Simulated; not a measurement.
# Si2O8Co4, PBE: a self-consistent calculation at fixed positions

Program: an electronic-structure code (development build), plane waves with its own PAW datasets. The cell is a slab in vacuum. It was generated, and needn't be a real material.

## Input

Lengths are in Å, energies in eV and positions fractional. Keys for the starting density, mixing and convergence are left out.

```yaml
crystal:
  lattice:
    - [5.813498, 0.0, 0.0]
    - [2.923589, -5.013792, 0.0]
    - [0.0, 0.0, 16.169312]
  atoms:
    - { symbol: Si, position: [0.330782, 0.278699, 0.282558] }
    - { symbol: Si, position: [0.279415, 0.318579, 0.059745] }
    - { symbol: O, position: [0.483419, 0.488239, 0.1014] }
    - { symbol: O, position: [0.990886, 0.007605, 0.100681] }
    - { symbol: O, position: [0.960057, 0.469463, 0.087007] }
    - { symbol: O, position: [0.150876, 0.627265, 0.246331] }
    - { symbol: O, position: [0.658725, 0.629091, 0.252387] }
    - { symbol: O, position: [0.161335, 0.152348, 0.240989] }
    - { symbol: O, position: [0.482191, 0.999115, 0.07261] }
    - { symbol: O, position: [0.630948, 0.121183, 0.239503] }
    - { symbol: Co, position: [0.841623, 0.767538, 0.159218] }
    - { symbol: Co, position: [0.710727, 0.620523, 0.015952] }
    - { symbol: Co, position: [0.310979, 0.825354, 0.157044] }
    - { symbol: Co, position: [0.812968, 0.293798, 0.170091] }
kpoints:
  mp_grid: { grid: [4, 4, 1], shift: [0.0, 0.5, 0.0] }
magnetization:
  spin_polarized: false
scf:
  occupations: { method: fermi_dirac }
  lower_state_search: "off"
hamiltonian:
  pseudopotentials: { kind: paw }
  xc: pbe
basis:
  ecutwfc: 420
```

## Result

- Free energy: -26303.6176 eV per cell, -1878.8298 eV per atom (its zero depends on the PAW datasets)
- Energy extrapolated to zero smearing: -26303.3431 eV per cell
- Valence electrons: 124
- k-points at the start of the run: 8
- Spin: not polarised

Electrons near each atom are the smooth valence density's integral over a sphere (radii in Å: Si 1.40, O 0.95, Co 1.39). The spheres may overlap, only waves up to 11 Å⁻¹ are summed, and the values aren't ionic charges.

| Atom | Electrons |
|---|---|
| Si 1 | 5.08 |
| Si 2 | 4.90 |
| O 3 | 5.60 |
| O 4 | 5.60 |
| O 5 | 5.91 |
| O 6 | 5.53 |
| O 7 | 5.36 |
| O 8 | 5.73 |
| O 9 | 5.74 |
| O 10 | 5.69 |
| Co 11 | 16.55 |
| Co 12 | 16.81 |
| Co 13 | 16.82 |
| Co 14 | 16.96 |

Long-wave Fourier components of the smooth valence density, as the integral over the cell of the density times exp(-iG·r), in electrons:

| h k l | d, Å | Re | Im |
|---|---|---|---|
| 0 0 1 | 16.169 | 66.5 | -86.2 |
| 0 0 2 | 8.085 | -20.0 | -69.3 |
| 0 0 3 | 5.390 | -32.8 | -7.91 |
| 1 1 0 | 5.037 | -2.86 | -22.7 |
| 1 0 0 | 5.022 | 2.52 | 22.7 |
| 0 1 0 | 5.014 | -8.09 | 17.7 |
| 1 1 1 | 4.809 | -13.6 | -23.5 |
| 1 1 -1 | 4.809 | 5.11 | -14.0 |
| 1 0 1 | 4.796 | 9.61 | 13.1 |
| 1 0 -1 | 4.796 | -9.58 | 23.8 |
| 0 1 1 | 4.789 | -0.11 | 14.1 |
| 0 1 -1 | 4.789 | -16.0 | 15.9 |
| 1 1 2 | 4.275 | -24.2 | -16.3 |
| 1 1 -2 | 4.275 | 0.70 | -1.26 |

This state isn't known to be the ground state. Spin polarisation was switched off, and a magnetic state may lie much lower.
